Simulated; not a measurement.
# Ge6Mn6Sc, a composed functional: a self-consistent calculation at fixed positions

Program: an electronic-structure code (development build), plane waves with its own PAW datasets. The cell is strained, with displaced atoms. It was generated, and needn't be a real material.

## Input

Lengths are in Å, energies in eV and positions fractional. Keys for the starting density, mixing and convergence are left out.

```yaml
crystal:
  lattice:
    - [5.091131, 0.082083, 0.045724]
    - [-2.474479, 4.433666, -0.041052]
    - [0.07155, -0.032867, 8.082465]
  atoms:
    - { symbol: Ge, position: [0.004289, 0.999171, 0.175061] }
    - { symbol: Ge, position: [0.952514, 0.871225, 0.83553] }
    - { symbol: Mn, position: [0.519319, 0.024317, 0.263216] }
    - { symbol: Mn, position: [0.48917, 0.498907, 0.226872] }
    - { symbol: Mn, position: [0.007598, 0.497679, 0.277579] }
    - { symbol: Mn, position: [0.959537, 0.484383, 0.766396] }
    - { symbol: Mn, position: [0.49099, 0.48267, 0.764173] }
    - { symbol: Mn, position: [0.490901, 0.950901, 0.738825] }
    - { symbol: Sc, position: [0.96109, 0.979468, 0.503019] }
    - { symbol: Ge, position: [0.319655, 0.62017, 0.029318] }
    - { symbol: Ge, position: [0.640246, 0.310927, 0.991846] }
    - { symbol: Ge, position: [0.293794, 0.590333, 0.508829] }
    - { symbol: Ge, position: [0.692177, 0.310847, 0.48744] }
kpoints:
  mp_grid: { grid: [4, 4, 3], shift: [0.0, 0.0, 0.0] }
magnetization:
  spin_polarized: false
scf:
  occupations: { method: fermi_dirac, width: 0.0101 }
  lower_state_search: "off"
hamiltonian:
  pseudopotentials: { kind: paw }
  xc:
    exchange: { pbe: { weight: 1.0, kappa: 0.483, mu: 0.2093 } }
    correlation: { pbe: { weight: 1.0, beta: 0.0404 } }
basis:
  ecutwfc: 420
```

## Result

- Free energy: -51258.2591 eV per cell, -3942.9430 eV per atom (its zero depends on the PAW datasets)
- Energy extrapolated to zero smearing: -51258.2548 eV per cell
- Valence electrons: 185
- k-points at the start of the run: 26
- Spin: not polarised

Electrons near each atom are the smooth valence density's integral over a sphere (radii in Å: Ge 1.40, Mn 1.40, Sc 1.40). The spheres may overlap, only waves up to 11 Å⁻¹ are summed, and the values aren't ionic charges.

| Atom | Electrons |
|---|---|
| Ge 1 | 13.09 |
| Ge 2 | 13.49 |
| Mn 3 | 14.97 |
| Mn 4 | 15.28 |
| Mn 5 | 15.15 |
| Mn 6 | 15.30 |
| Mn 7 | 15.06 |
| Mn 8 | 14.80 |
| Sc 9 | 9.69 |
| Ge 10 | 13.49 |
| Ge 11 | 13.33 |
| Ge 12 | 13.39 |
| Ge 13 | 13.56 |

Long-wave Fourier components of the smooth valence density, as its integral over the cell times exp(-iG·r), in electrons:

| h k l | d, Å | Re | Im |
|---|---|---|---|
| 0 0 1 | 8.081 | 2.66 | -2.03 |
| 1 0 0 | 4.485 | -14.2 | 5.08 |
| 0 1 0 | 4.473 | -24.9 | 1.23 |
| 1 -1 0 | 4.363 | -15.6 | 0.65 |
| 0 0 2 | 4.041 | -31.3 | 3.77 |
| 1 0 1 | 3.941 | -9.19 | -1.57 |
| 0 1 -1 | 3.928 | 8.23 | 6.84 |
| 1 0 -1 | 3.903 | 1.92 | -0.82 |
| 0 1 1 | 3.899 | -10.4 | 1.76 |
| 1 -1 1 | 3.871 | 16.5 | -6.86 |
| 1 -1 -1 | 3.808 | 4.28 | -6.51 |
| 1 0 2 | 3.020 | -8.69 | 5.10 |
| 0 1 -2 | 3.011 | -4.58 | -4.38 |
| 1 -1 2 | 2.994 | 10.4 | -3.34 |

This state isn't known to be the ground state.
